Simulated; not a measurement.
# In2N2, PBEsol with spin-orbit coupling: a self-consistent calculation at fixed positions

Program: an electronic-structure code (development build), plane waves with its own PAW datasets. The cell is strained, with displaced atoms. It was generated, and needn't be a real material.

## Input

Lengths are in Å, energies in eV and positions fractional. Keys for the starting density, mixing and convergence are left out.

```yaml
crystal:
  lattice:
    - [3.624569, 0.040976, 0.019029]
    - [-1.776798, 3.096136, 0.008939]
    - [0.030663, 0.034336, 5.728138]
  atoms:
    - { symbol: In, position: [0.340648, 0.660723, 0.993662] }
    - { symbol: In, position: [0.69294, 0.360406, 0.51144] }
    - { symbol: "N", position: [0.338034, 0.696339, 0.398026] }
    - { symbol: "N", position: [0.642917, 0.323902, 0.872886] }
kpoints:
  mp_grid: { grid: [6, 6, 3], shift: [0.0, 0.5, 0.0] }
magnetization:
  noncollinear: true
  spin_orbit: true
scf:
  occupations: { method: gaussian, width: 0.0199 }
hamiltonian:
  pseudopotentials: { kind: paw_fr }
  xc: pbesol
basis:
  ecutwfc: 420
```

## Result

- Free energy: -11811.2011 eV per cell, -2952.8003 eV per atom (its zero depends on the PAW datasets)
- Energy extrapolated to zero smearing: -11811.2011 eV per cell
- Valence electrons: 36
- k-points at the start of the run: 54
- Spin: spinor wavefunctions, with every site's spin moment under 0.01 μB

Electrons near each atom are the smooth valence density's integral over a sphere (radii in Å: In 1.40, N 1.02). The spheres may overlap, only waves up to 11 Å⁻¹ are summed, and the values aren't ionic charges.

| Atom | Electrons |
|---|---|
| In 1 | 11.60 |
| In 2 | 11.75 |
| N 3 | 4.75 |
| N 4 | 4.83 |

Long-wave Fourier components of the smooth valence density, as the integral over the cell of the density times exp(-iG·r), in electrons:

| h k l | d, Å | Re | Im |
|---|---|---|---|
| 0 0 1 | 5.728 | -0.48 | 1.73 |
| 1 0 0 | 3.164 | -11.2 | 0.48 |
| 0 1 0 | 3.116 | -11.9 | 0.77 |
| 1 -1 0 | 3.102 | -10.9 | -0.22 |
| 0 0 2 | 2.864 | 15.2 | 6.08 |
| 1 0 1 | 2.787 | -5.08 | -9.32 |
| 1 0 -1 | 2.752 | 2.30 | -7.70 |
| 0 1 1 | 2.751 | 4.59 | 5.96 |
| 1 -1 1 | 2.731 | 4.85 | 8.14 |
| 1 -1 -1 | 2.724 | -2.59 | 8.39 |
| 0 1 -1 | 2.724 | -3.38 | 7.64 |
| 1 0 2 | 2.139 | -3.85 | -2.62 |
| 0 1 2 | 2.121 | -7.20 | -0.33 |
| 1 -1 2 | 2.107 | -5.76 | -1.26 |

This state isn't known to be the ground state.
